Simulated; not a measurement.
# Pt2H8Rb4, r2SCAN: a self-consistent calculation at fixed positions

Program: an electronic-structure code (development build), plane waves with its own PAW datasets. The cell is a known structure type with other elements put in, then strained and with its atoms displaced. It was generated, and needn't be a real material.

## Input

Lengths are in Å, energies in eV and positions fractional. Keys for the starting density, mixing and convergence are left out.

```yaml
crystal:
  lattice:
    - [6.013111, 0.0423, -0.021158]
    - [0.0423, 6.031276, -0.027183]
    - [-0.030845, -0.039629, 8.786346]
  atoms:
    - { symbol: Pt, position: [0.991045, 0.970863, 0.00782] }
    - { symbol: Pt, position: [0.484491, 0.52791, 0.500908] }
    - { symbol: H, position: [0.198459, 0.195558, 0.990494] }
    - { symbol: H, position: [0.312013, 0.709905, 0.499955] }
    - { symbol: H, position: [0.793582, 0.811387, 0.997632] }
    - { symbol: H, position: [0.71657, 0.300644, 0.514008] }
    - { symbol: H, position: [0.976254, 0.983878, 0.20451] }
    - { symbol: H, position: [0.507486, 0.480358, 0.697632] }
    - { symbol: H, position: [0.507367, 0.467513, 0.30695] }
    - { symbol: H, position: [0.017962, 0.011383, 0.797311] }
    - { symbol: Rb, position: [0.996305, 0.527445, 0.264078] }
    - { symbol: Rb, position: [0.002481, 0.491697, 0.738924] }
    - { symbol: Rb, position: [0.507538, 0.033447, 0.256781] }
    - { symbol: Rb, position: [0.531852, 0.021682, 0.743018] }
kpoints:
  mp_grid: { grid: [3, 3, 2], shift: [0.5, 0.5, 0.0] }
magnetization:
  spin_polarized: false
scf:
  occupations: { method: fermi_dirac }
  lower_state_search: "off"
hamiltonian:
  pseudopotentials: { kind: paw }
  xc: r2scan
total_charge: 1
basis:
  ecutwfc: 500
```

## Result

- Free energy: -38320.0482 eV per cell, -2737.1463 eV per atom (its zero depends on the PAW datasets)
- Energy extrapolated to zero smearing: -38319.9095 eV per cell
- Valence electrons: 79
- k-points at the start of the run: 10
- Spin: not polarised

Electrons near each atom are the smooth valence density's integral over a sphere (radii in Å: Pt 1.40, H 0.66, Rb 1.40). The spheres may overlap, only waves up to 11 Å⁻¹ are summed, and the values aren't ionic charges.

| Atom | Electrons |
|---|---|
| Pt 1 | 17.06 |
| Pt 2 | 17.14 |
| H 3 | 0.60 |
| H 4 | 0.80 |
| H 5 | 0.76 |
| H 6 | 0.61 |
| H 7 | 0.65 |
| H 8 | 0.63 |
| H 9 | 0.64 |
| H 10 | 0.60 |
| Rb 11 | 7.44 |
| Rb 12 | 7.44 |
| Rb 13 | 7.44 |
| Rb 14 | 7.44 |

Long-wave Fourier components of the smooth valence density, as its integral over the cell times exp(-iG·r), in electrons:

| h k l | d, Å | Re | Im |
|---|---|---|---|
| 0 0 1 | 8.786 | -2.06 | -0.55 |
| 0 1 0 | 6.031 | 0.07 | 3.73 |
| 1 0 0 | 6.013 | 0.23 | 1.34 |
| 0 1 -1 | 4.993 | 30.8 | 1.06 |
| 1 0 -1 | 4.978 | 31.9 | 2.78 |
| 0 1 1 | 4.951 | 33.3 | -0.58 |
| 1 0 1 | 4.946 | 30.9 | 1.43 |
| 0 0 2 | 4.393 | 4.98 | -1.32 |
| 1 1 0 | 4.288 | 8.24 | 6.40 |
| 1 -1 0 | 4.228 | 7.57 | 0.55 |
| 1 1 -1 | 3.871 | -3.39 | 4.54 |
| 1 1 1 | 3.837 | -1.03 | 3.66 |
| 1 -1 1 | 3.812 | 2.09 | -5.66 |
| 1 -1 -1 | 3.808 | 7.41 | -4.23 |

This state isn't known to be the ground state.
